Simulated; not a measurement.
# Sn4Rh2, r2SCAN with spin-orbit coupling: a self-consistent calculation at fixed positions

Program: an electronic-structure code (development build), plane waves with its own PAW datasets. The cell is strained, with displaced atoms. It was generated, and needn't be a real material.

## Input

Lengths are in Å, energies in eV and positions fractional. Keys for the starting density, mixing and convergence are left out.

```yaml
crystal:
  lattice:
    - [-3.308575, 3.377531, 2.904243]
    - [3.329485, -3.355326, 2.902775]
    - [3.254038, 3.300788, -2.879078]
  atoms:
    - { symbol: Sn, position: [0.684909, 0.183736, 0.831464] }
    - { symbol: Sn, position: [0.167827, 0.298259, 0.486653] }
    - { symbol: Sn, position: [0.309964, 0.833204, 0.166574] }
    - { symbol: Sn, position: [0.846043, 0.66521, 0.516111] }
    - { symbol: Rh, position: [0.212445, 0.233296, 0.975567], spin: 1, spin_axis: [0.59636, 0.60493, -0.52764] }
    - { symbol: Rh, position: [0.750644, 0.703409, 0.995782], spin: 1, spin_axis: [0.59636, 0.60493, -0.52764] }
kpoints:
  mp_grid: { grid: [4, 4, 4], shift: [0.5, 0.0, 0.5] }
magnetization:
  noncollinear: true
  spin_orbit: true
scf:
  occupations: { method: fermi_dirac, width: 0.0609 }
hamiltonian:
  pseudopotentials: { kind: paw_fr }
  xc: r2scan
basis:
  ecutwfc: 500
```

## Result

- Free energy: -36932.0631 eV per cell, -6155.3439 eV per atom (its zero depends on the PAW datasets)
- Energy extrapolated to zero smearing: -36932.0497 eV per cell
- Valence electrons: 90
- k-points at the start of the run: 64
- Spin: spinor wavefunctions, with every site's spin moment under 0.01 μB

Electrons near each atom are the smooth valence density's integral over a sphere (radii in Å: Sn 1.40, Rh 1.40). The spheres may overlap, only waves up to 11 Å⁻¹ are summed, and the values aren't ionic charges.

| Atom | Electrons |
|---|---|
| Sn 1 | 12.25 |
| Sn 2 | 12.21 |
| Sn 3 | 12.22 |
| Sn 4 | 12.21 |
| Rh 5 | 16.30 |
| Rh 6 | 16.34 |

Long-wave Fourier components of the smooth valence density, as the integral over the cell of the density times exp(-iG·r), in electrons:

| h k l | d, Å | Re | Im |
|---|---|---|---|
| 1 -1 0 | 4.727 | 17.6 | -5.69 |
| 0 0 1 | 4.650 | 16.8 | 2.76 |
| 1 0 0 | 4.399 | 6.37 | -0.23 |
| 0 1 0 | 4.370 | -1.49 | -1.98 |
| 0 1 -1 | 4.365 | -5.61 | 1.48 |
| 1 0 -1 | 4.339 | 4.95 | 0.49 |
| 1 -1 1 | 3.339 | 4.23 | 0.82 |
| 1 -1 -1 | 3.291 | 4.12 | -2.80 |
| 1 1 -1 | 2.903 | 10.8 | -4.12 |
| 2 -1 0 | 2.668 | 25.2 | -2.34 |
| 1 -2 1 | 2.660 | 14.0 | -1.77 |
| 1 -2 0 | 2.649 | -26.8 | 4.58 |
| 1 0 1 | 2.647 | -19.6 | 0.88 |
| 2 -1 -1 | 2.642 | -18.6 | 1.69 |

This state isn't known to be the ground state.
